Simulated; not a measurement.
# Si4Nd2Pt4, PBE +U: a self-consistent calculation at fixed positions

Program: an electronic-structure code (development build), plane waves with its own PAW datasets. The cell is a known structure type with other elements put in, at an estimated volume. It was generated, and needn't be a real material.

## Input

Lengths are in Å, energies in eV and positions fractional. Keys for the starting density, mixing and convergence are left out.

```yaml
crystal:
  lattice:
    - [2.14552903, 6.43658708, -4.94604334]
    - [4.29105805, 0.0, 0.0]
    - [-2.14552903, 2.14552903, 4.94604334]
  atoms:
    - { symbol: Si, position: [0.3125, 0.375, 0.0625] }
    - { symbol: Si, position: [0.8125, 0.375, 0.5625] }
    - { symbol: Si, position: [0.1875, 0.625, 0.4375] }
    - { symbol: Si, position: [0.6875, 0.625, 0.9375] }
    - { symbol: Nd, position: [0.0, 0.0, 0.0], spin: 3.0 }
    - { symbol: Nd, position: [0.5, 0.0, 0.5], spin: -3.0 }
    - { symbol: Pt, position: [0.125, 0.25, 0.625] }
    - { symbol: Pt, position: [0.625, 0.25, 0.125] }
    - { symbol: Pt, position: [0.375, 0.75, 0.875] }
    - { symbol: Pt, position: [0.875, 0.75, 0.375] }
kpoints:
  mp_grid: { grid: [3, 5, 4], shift: [0.5, 0.0, 0.5] }
magnetization:
  spin_polarized: true
scf:
  occupations: { method: fermi_dirac }
hamiltonian:
  pseudopotentials: { kind: paw }
  xc: pbe
  hubbard:
    projectors: all-electron-ortho-atomic
    sites: [{ species: Nd, l: f, u_eff: 4.29 }]
basis:
  ecutwfc: 420
```

## Result

- Free energy: -67306.1722 eV per cell, -6730.6172 eV per atom (its zero depends on the PAW datasets)
- Energy extrapolated to zero smearing: -67306.0848 eV per cell
- Valence electrons: 116
- k-points at the start of the run: 30
- Spin: collinear
- Total spin moment of the cell: about 0.0 μB

Electrons near each atom are the smooth valence density's integral over a sphere (radii in Å: Si 1.40, Nd 1.40, Pt 1.40). The spheres may overlap, only waves up to 11 Å⁻¹ are summed, and the values aren't ionic charges. The spin moments are the program's own, from other spheres that don't overlap.

| Atom | Electrons | Spin moment, μB |
|---|---|---|
| Si 1 | 3.70 | 0.00 |
| Si 2 | 3.70 | 0.00 |
| Si 3 | 3.70 | 0.00 |
| Si 4 | 3.70 | 0.00 |
| Nd 5 | 11.44 | 3.06 |
| Nd 6 | 11.44 | -3.06 |
| Pt 7 | 17.18 | 0.00 |
| Pt 8 | 17.18 | 0.00 |
| Pt 9 | 17.18 | 0.00 |
| Pt 10 | 17.18 | 0.00 |

Long-wave Fourier components of the smooth valence density, as its integral over the cell times exp(-iG·r), in electrons:

| h k l | d, Å | Re | Im |
|---|---|---|---|
| 1 0 -1 | 4.946 | -38.8 | 0.00 |
| 1 0 1 | 3.937 | 11.8 | 0.00 |
| 2 0 0 | 3.937 | 11.8 | 0.00 |
| 0 1 0 | 3.937 | 11.8 | 0.00 |
| 1 1 -1 | 3.937 | 11.8 | 0.00 |
| 1 -1 1 | 3.034 | -26.5 | 0.00 |
| 2 1 0 | 3.034 | -26.5 | 0.00 |
| 0 0 2 | 2.615 | 12.4 | 0.00 |
| 3 0 -1 | 2.615 | 12.4 | 0.00 |
| 1 -1 -1 | 2.615 | 12.4 | 0.00 |
| 2 1 -2 | 2.615 | 12.4 | 0.00 |
| 0 1 -2 | 2.586 | 47.6 | 0.00 |
| 1 1 1 | 2.586 | 47.5 | 0.00 |
| 3 1 -1 | 2.586 | 47.6 | 0.00 |

This state isn't known to be the ground state. An open f shell has many self-consistent states, and a run often ends in a higher one.
